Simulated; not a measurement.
# Yb4Ni4Sn4, a composed functional: a self-consistent calculation at fixed positions

Program: an electronic-structure code (development build), plane waves with its own PAW datasets. The cell is disordered. It was generated, and needn't be a real material.

## Input

Lengths are in Å, energies in eV and positions fractional. Keys for the starting density, mixing and convergence are left out.

```yaml
crystal:
  lattice:
    - [6.897629, 0.316517, -0.206096]
    - [0.674909, 5.871169, -0.940636]
    - [-0.59189, 0.601241, 6.007188]
  atoms:
    - { symbol: Yb, position: [0.43502, 0.050283, 0.658816] }
    - { symbol: Yb, position: [0.196874, 0.606245, 0.152495] }
    - { symbol: Yb, position: [0.839785, 0.713564, 0.786515] }
    - { symbol: Yb, position: [0.838601, 0.202644, 0.652562] }
    - { symbol: Ni, position: [0.471184, 0.865136, 0.067963] }
    - { symbol: Ni, position: [0.105809, 0.033976, 0.356556] }
    - { symbol: Ni, position: [0.836779, 0.375617, 0.221555] }
    - { symbol: Ni, position: [0.420685, 0.549409, 0.800858] }
    - { symbol: Sn, position: [0.811551, 0.805116, 0.260382] }
    - { symbol: Sn, position: [0.166897, 0.151529, 0.990726] }
    - { symbol: Sn, position: [0.560169, 0.55235, 0.44104] }
    - { symbol: Sn, position: [0.137368, 0.431553, 0.551339] }
kpoints:
  mp_grid: { grid: [3, 3, 3], shift: [0.0, 0.0, 0.0] }
magnetization:
  spin_polarized: false
scf:
  occupations: { method: fermi_dirac, width: 0.0218 }
  lower_state_search: "off"
hamiltonian:
  pseudopotentials: { kind: paw }
  xc: { exchange: { rpbe: 0.79, b88: 0.21 }, correlation: pbe }
basis:
  ecutwfc: 420
```

## Result

- Free energy: -102766.5251 eV per cell, -8563.8771 eV per atom (its zero depends on the PAW datasets)
- Energy extrapolated to zero smearing: -102766.5156 eV per cell
- Valence electrons: 224
- k-points at the start of the run: 14
- Spin: not polarised

Electrons near each atom are the smooth valence density's integral over a sphere (radii in Å: Yb 1.40, Ni 1.38, Sn 1.40). The spheres may overlap, only waves up to 11 Å⁻¹ are summed, and the values aren't ionic charges.

| Atom | Electrons |
|---|---|
| Yb 1 | 22.21 |
| Yb 2 | 22.34 |
| Yb 3 | 22.27 |
| Yb 4 | 22.33 |
| Ni 5 | 17.67 |
| Ni 6 | 17.73 |
| Ni 7 | 17.55 |
| Ni 8 | 17.62 |
| Sn 9 | 12.52 |
| Sn 10 | 12.49 |
| Sn 11 | 12.56 |
| Sn 12 | 12.60 |

Long-wave Fourier components of the smooth valence density, as its integral over the cell times exp(-iG·r), in electrons:

| h k l | d, Å | Re | Im |
|---|---|---|---|
| 1 0 0 | 6.773 | 8.27 | -3.54 |
| 0 0 1 | 6.013 | -5.01 | 6.46 |
| 0 1 0 | 5.897 | -6.62 | 9.65 |
| 1 1 0 | 4.835 | -6.04 | -25.3 |
| 1 0 -1 | 4.772 | 5.75 | 9.36 |
| 0 1 -1 | 4.321 | -17.3 | 22.9 |
| 1 0 1 | 4.264 | -19.6 | -38.2 |
| 1 -1 0 | 4.141 | -4.35 | 16.6 |
| 0 1 1 | 4.108 | 5.39 | 35.1 |
| 1 1 -1 | 4.015 | 3.29 | 17.2 |
| 1 1 1 | 3.562 | -24.3 | -13.0 |
| 1 -1 -1 | 3.465 | -8.46 | -1.60 |
| 2 0 0 | 3.386 | -4.72 | 33.0 |
| 1 -1 1 | 3.358 | -6.28 | 16.2 |

This state isn't known to be the ground state.
